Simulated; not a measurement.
# RbVF3, r2SCAN: a self-consistent calculation at fixed positions

Program: an electronic-structure code (development build), plane waves with its own PAW datasets. The cell is a crystal's, with a point defect. It was generated, and needn't be a real material.

## Input

Lengths are in Å, energies in eV and positions fractional. Keys for the starting density, mixing and convergence are left out.

```yaml
crystal:
  lattice:
    - [4.17946, -0.059697, 0.040472]
    - [-0.059697, 4.270326, 0.084634]
    - [0.040472, 0.084634, 4.100124]
  atoms:
    - { symbol: Rb, position: [0.997765, 0.986873, 0.984105] }
    - { symbol: V, position: [0.492208, 0.492838, 0.987453] }
    - { symbol: F, position: [0.990867, 0.481464, 0.486025] }
    - { symbol: F, position: [0.512135, 0.005326, 0.49752] }
    - { symbol: F, position: [0.513321, 0.499283, 0.493096] }
kpoints:
  mp_grid: { grid: [4, 4, 5], shift: [0.0, 0.0, 0.5] }
magnetization:
  spin_polarized: false
scf:
  occupations: { method: fermi_dirac }
  lower_state_search: "off"
hamiltonian:
  pseudopotentials: { kind: paw }
  xc: r2scan
basis:
  ecutwfc: 500
```

## Result

- Free energy: -8620.1975 eV per cell, -1724.0395 eV per atom (its zero depends on the PAW datasets)
- Energy extrapolated to zero smearing: -8620.1115 eV per cell
- Valence electrons: 43
- k-points at the start of the run: 42
- Spin: not polarised

Electrons near each atom are the smooth valence density's integral over a sphere (radii in Å: Rb 1.40, V 1.40, F 0.96). The spheres may overlap, only waves up to 11 Å⁻¹ are summed, and the values aren't ionic charges.

| Atom | Electrons |
|---|---|
| Rb 1 | 7.55 |
| V 2 | 11.67 |
| F 3 | 6.68 |
| F 4 | 6.68 |
| F 5 | 6.73 |

Long-wave Fourier components of the smooth valence density, as its integral over the cell times exp(-iG·r), in electrons:

| h k l | d, Å | Re | Im |
|---|---|---|---|
| 0 1 0 | 4.266 | -10.2 | -0.93 |
| 1 0 0 | 4.178 | -10.2 | 0.94 |
| 0 0 1 | 4.097 | -3.44 | 0.42 |
| 1 -1 0 | 3.029 | 6.83 | -0.14 |
| 0 1 1 | 3.017 | 1.24 | 1.22 |
| 1 0 1 | 2.955 | 1.40 | -1.93 |
| 1 1 0 | 2.943 | 6.67 | 0.39 |
| 0 1 -1 | 2.897 | 1.20 | 0.42 |
| 1 0 -1 | 2.896 | 1.15 | -1.07 |
| 1 -1 -1 | 2.452 | 15.0 | -1.43 |
| 1 1 1 | 2.440 | 14.6 | 2.77 |
| 1 -1 1 | 2.419 | 14.9 | 0.88 |
| 1 1 -1 | 2.343 | 14.4 | 0.47 |
| 0 2 0 | 2.133 | 20.9 | 1.63 |

This state isn't known to be the ground state.
